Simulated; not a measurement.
# Br, a composed functional: a self-consistent calculation at fixed positions

Program: an electronic-structure code (development build), plane waves with its own PAW datasets. The cell is a known structure type with other elements put in, then strained and with its atoms displaced. It was generated, and needn't be a real material.

## Input

Lengths are in Å, energies in eV and positions fractional. Keys for the starting density, mixing and convergence are left out.

```yaml
crystal:
  lattice:
    - [-1.949091, 1.860152, 1.912832]
    - [1.920067, -1.928272, 1.951928]
    - [1.932583, 1.911764, -1.980952]
  atoms:
    - { symbol: Br, position: [0.978779, 0.830003, 0.932222] }
kpoints:
  mp_grid: { grid: [7, 7, 7], shift: [0.5, 0.5, 0.0] }
magnetization:
  spin_polarized: false
scf:
  occupations: { method: fermi_dirac }
  lower_state_search: "off"
hamiltonian:
  pseudopotentials: { kind: paw }
  xc: { exchange: r2scan, correlation: pbesol }
basis:
  ecutwfc: 500
```

## Result

- Free energy: -2798.3355 eV per cell, -2798.3355 eV per atom (its zero depends on the PAW datasets)
- Energy extrapolated to zero smearing: -2798.3043 eV per cell
- Valence electrons: 7
- k-points at the start of the run: 172
- Spin: not polarised

Electrons near each atom are the smooth valence density's integral over a sphere (radii in Å: Br 1.40). The spheres may overlap, only waves up to 11 Å⁻¹ are summed, and the values aren't ionic charges.

| Atom | Electrons |
|---|---|
| Br 1 | 5.77 |

Long-wave Fourier components of the smooth valence density, as its integral over the cell times exp(-iG·r), in electrons:

| h k l | d, Å | Re | Im |
|---|---|---|---|
| 1 0 -1 | 2.749 | 2.21 | -0.67 |
| 0 1 -1 | 2.748 | 1.83 | 1.37 |
| 0 1 0 | 2.707 | 1.08 | 1.96 |
| 1 -1 0 | 2.707 | 1.33 | -1.80 |
| 0 0 1 | 2.682 | 1.98 | 0.90 |
| 1 0 0 | 2.651 | 2.13 | 0.28 |
| 1 1 -1 | 1.931 | 0.43 | 0.42 |
| 1 -1 -1 | 1.926 | 0.12 | -0.58 |
| 1 -1 1 | 1.885 | 0.44 | -0.25 |
| 1 -2 1 | 1.570 | 0.00 | 0.03 |
| 0 1 -2 | 1.569 | -0.04 | -0.01 |
| 0 1 1 | 1.546 | 0.00 | -0.03 |
| 1 1 0 | 1.541 | -0.01 | -0.03 |
| 2 -1 0 | 1.541 | -0.03 | 0.03 |

This state isn't known to be the ground state.
